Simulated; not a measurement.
# Sr2Mg2F8, BLYP: a self-consistent calculation at fixed positions

Program: an electronic-structure code (development build), plane waves with its own PAW datasets. The cell is a known structure type with other elements put in, at an estimated volume, with no exact symmetry. It was generated, and needn't be a real material.

## Input

Lengths are in Å, energies in eV and positions fractional. Keys for the starting density, mixing and convergence are left out.

```yaml
crystal:
  lattice:
    - [3.8718907, -0.01647148, 0.01324187]
    - [1.96625352, -7.19815985, 0.01043991]
    - [-0.01896289, 0.00297163, -5.5518217]
  atoms:
    - { symbol: Sr, position: [0.329317, 0.321323, 0.95025] }
    - { symbol: Sr, position: [0.710292, 0.674253, 0.465022] }
    - { symbol: Mg, position: [0.875317, 0.18783, 0.394804] }
    - { symbol: Mg, position: [0.093666, 0.8282, 0.895464] }
    - { symbol: F, position: [0.848036, 0.295643, 0.68464] }
    - { symbol: F, position: [0.182436, 0.677899, 0.18034] }
    - { symbol: F, position: [0.065962, 0.923499, 0.571382] }
    - { symbol: F, position: [0.975713, 0.053308, 0.068402] }
    - { symbol: F, position: [0.844646, 0.401875, 0.21104] }
    - { symbol: F, position: [0.212108, 0.592379, 0.725213] }
    - { symbol: F, position: [0.419891, 0.171002, 0.370941] }
    - { symbol: F, position: [0.638685, 0.826532, 0.89744] }
kpoints:
  mp_grid: { grid: [5, 3, 3], shift: [0.5, 0.0, 0.5] }
magnetization:
  spin_polarized: false
scf:
  occupations: { method: gaussian, width: 0.0292 }
  lower_state_search: "off"
hamiltonian:
  pseudopotentials: { kind: paw }
  xc: blyp
basis:
  ecutwfc: 420
```

## Result

- Free energy: -17475.9099 eV per cell, -1456.3258 eV per atom (its zero depends on the PAW datasets)
- Energy extrapolated to zero smearing: -17475.9099 eV per cell
- Valence electrons: 96
- k-points at the start of the run: 23
- Spin: not polarised

Electrons near each atom are the smooth valence density's integral over a sphere (radii in Å: Sr 1.40, Mg 1.40, F 0.96). The spheres may overlap, only waves up to 11 Å⁻¹ are summed, and the values aren't ionic charges.

| Atom | Electrons |
|---|---|
| Sr 1 | 8.09 |
| Sr 2 | 8.05 |
| Mg 3 | 10.60 |
| Mg 4 | 10.75 |
| F 5 | 6.79 |
| F 6 | 6.76 |
| F 7 | 6.76 |
| F 8 | 6.77 |
| F 9 | 6.80 |
| F 10 | 6.79 |
| F 11 | 6.79 |
| F 12 | 6.80 |

Long-wave Fourier components of the smooth valence density, as its integral over the cell times exp(-iG·r), in electrons:

| h k l | d, Å | Re | Im |
|---|---|---|---|
| 0 1 0 | 7.190 | 3.10 | -0.10 |
| 0 0 1 | 5.552 | 1.42 | 0.10 |
| 0 1 -1 | 4.396 | 12.3 | 7.14 |
| 0 1 1 | 4.392 | -11.2 | 7.94 |
| 1 1 0 | 3.747 | 17.0 | 2.38 |
| 1 0 0 | 3.731 | 20.9 | 0.42 |
| 0 2 0 | 3.595 | -19.4 | 0.56 |
| 1 1 -1 | 3.115 | 5.39 | 7.22 |
| 1 0 -1 | 3.106 | -4.84 | -10.2 |
| 1 1 1 | 3.096 | -6.73 | 10.5 |
| 1 0 1 | 3.087 | 6.51 | -9.10 |
| 1 2 0 | 3.024 | -0.79 | -0.20 |
| 0 2 -1 | 3.019 | 16.8 | 15.0 |
| 0 2 1 | 3.016 | -13.0 | 13.9 |

This state isn't known to be the ground state.
